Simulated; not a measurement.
# Ag2Be4, r2SCAN: a self-consistent calculation at fixed positions

Program: an electronic-structure code (development build), plane waves with its own PAW datasets. The cell is strained, with displaced atoms. It was generated, and needn't be a real material.

## Input

Lengths are in Å, energies in eV and positions fractional. Keys for the starting density, mixing and convergence are left out.

```yaml
crystal:
  lattice:
    - [0.023077, 2.983359, 3.141825]
    - [3.155208, -0.053458, 3.21836]
    - [3.086077, 2.990763, 0.015673]
  atoms:
    - { symbol: Ag, position: [0.930059, 0.995115, 0.004096] }
    - { symbol: Ag, position: [0.234337, 0.276799, 0.228559] }
    - { symbol: Be, position: [0.602214, 0.531332, 0.735449] }
    - { symbol: Be, position: [0.119245, 0.658428, 0.661157] }
    - { symbol: Be, position: [0.671513, 0.623224, 0.108992] }
    - { symbol: Be, position: [0.639566, 0.107048, 0.592265] }
kpoints:
  mp_grid: { grid: [5, 5, 5], shift: [0.5, 0.5, 0.0] }
magnetization:
  spin_polarized: false
scf:
  occupations: { method: gaussian, width: 0.2187 }
  lower_state_search: "off"
hamiltonian:
  pseudopotentials: { kind: paw }
  xc: r2scan
basis:
  ecutwfc: 500
```

## Result

- Free energy: -15578.6949 eV per cell, -2596.4491 eV per atom (its zero depends on the PAW datasets)
- Energy extrapolated to zero smearing: -15578.6860 eV per cell
- Valence electrons: 46
- k-points at the start of the run: 63
- Spin: not polarised

Electrons near each atom are the smooth valence density's integral over a sphere (radii in Å: Ag 1.40, Be 1.31). The spheres may overlap, only waves up to 11 Å⁻¹ are summed, and the values aren't ionic charges.

| Atom | Electrons |
|---|---|
| Ag 1 | 18.71 |
| Ag 2 | 18.65 |
| Be 3 | 2.72 |
| Be 4 | 2.54 |
| Be 5 | 2.54 |
| Be 6 | 2.35 |

Long-wave Fourier components of the smooth valence density, as its integral over the cell times exp(-iG·r), in electrons:

| h k l | d, Å | Re | Im |
|---|---|---|---|
| 0 1 0 | 3.651 | 10.4 | -12.6 |
| 1 1 1 | 3.567 | 10.3 | 19.2 |
| 0 0 1 | 3.546 | 15.3 | -12.6 |
| 1 0 0 | 3.536 | 13.0 | -6.56 |
| 1 1 0 | 3.171 | -1.00 | 7.08 |
| 0 1 1 | 3.108 | -0.71 | 0.51 |
| 1 0 1 | 3.013 | -0.76 | 2.26 |
| 1 2 1 | 2.252 | 18.2 | 3.08 |
| 0 1 -1 | 2.206 | 18.3 | -2.08 |
| 1 0 -1 | 2.188 | 17.7 | 3.94 |
| 1 -1 0 | 2.179 | 17.5 | 6.01 |
| 2 1 1 | 2.163 | 14.9 | 8.54 |
| 1 1 2 | 2.148 | 17.3 | 5.54 |
| 1 2 0 | 1.928 | 8.71 | 11.4 |

This state isn't known to be the ground state.
